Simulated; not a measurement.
# O4CdMgOs, r2SCAN: a self-consistent calculation at fixed positions

Program: an electronic-structure code (development build), plane waves with its own PAW datasets. The cell is a crystal's, with a point defect. It was generated, and needn't be a real material.

## Input

Lengths are in Å, energies in eV and positions fractional. Keys for the starting density, mixing and convergence are left out.

```yaml
crystal:
  lattice:
    - [-0.000196, -2.02426, 3.273284]
    - [1.193315, -1.635143, -3.273337]
    - [6.207259, 2.2e-05, -0.000357]
  atoms:
    - { symbol: O, position: [0.658682, 0.313391, 0.051476] }
    - { symbol: O, position: [0.358905, 0.742139, 0.926509] }
    - { symbol: Cd, position: [0.489693, 0.981918, 0.501821] }
    - { symbol: Mg, position: [0.997875, 0.019141, 0.006886] }
    - { symbol: O, position: [0.907817, 0.810509, 0.333397] }
    - { symbol: O, position: [0.082872, 0.206857, 0.652603] }
    - { symbol: Os, position: [0.167372, 0.469731, 0.237378] }
kpoints:
  mp_grid: { grid: [6, 6, 3], shift: [0.0, 0.5, 0.0] }
magnetization:
  spin_polarized: false
scf:
  occupations: { method: cold, width: 0.0589 }
  lower_state_search: "off"
hamiltonian:
  pseudopotentials: { kind: paw }
  xc: r2scan
basis:
  ecutwfc: 500
```

## Result

- Free energy: -23859.8911 eV per cell, -3408.5559 eV per atom (its zero depends on the PAW datasets)
- Energy extrapolated to zero smearing: -23859.8914 eV per cell
- Valence electrons: 70
- k-points at the start of the run: 54
- Spin: not polarised

Electrons near each atom are the smooth valence density's integral over a sphere (radii in Å: O 0.95, Cd 1.40, Mg 1.40, Os 1.40). The spheres may overlap, only waves up to 11 Å⁻¹ are summed, and the values aren't ionic charges.

| Atom | Electrons |
|---|---|
| O 1 | 5.62 |
| O 2 | 5.76 |
| Cd 3 | 18.87 |
| Mg 4 | 9.98 |
| O 5 | 5.74 |
| O 6 | 5.60 |
| Os 7 | 15.25 |

Long-wave Fourier components of the smooth valence density, as its integral over the cell times exp(-iG·r), in electrons:

| h k l | d, Å | Re | Im |
|---|---|---|---|
| 0 0 1 | 5.796 | -3.50 | -13.0 |
| 1 0 0 | 3.274 | 0.58 | -8.60 |
| 0 1 1 | 3.274 | -8.98 | 7.26 |
| 1 -1 0 | 3.273 | -8.98 | 10.8 |
| 0 1 0 | 3.112 | 12.6 | -0.96 |
| 1 -1 -1 | 3.112 | 10.1 | -1.73 |
| 1 0 1 | 3.112 | 11.0 | -4.62 |
| 0 0 2 | 2.898 | 13.9 | -1.81 |
| 1 0 -1 | 2.645 | 11.8 | 5.57 |
| 0 1 2 | 2.645 | 11.2 | 2.49 |
| 1 -1 1 | 2.645 | 11.3 | 0.73 |
| 1 -1 -2 | 2.406 | -10.2 | -4.95 |
| 0 1 -1 | 2.406 | -10.1 | -8.25 |
| 1 0 2 | 2.406 | -14.4 | 3.70 |

This state isn't known to be the ground state.
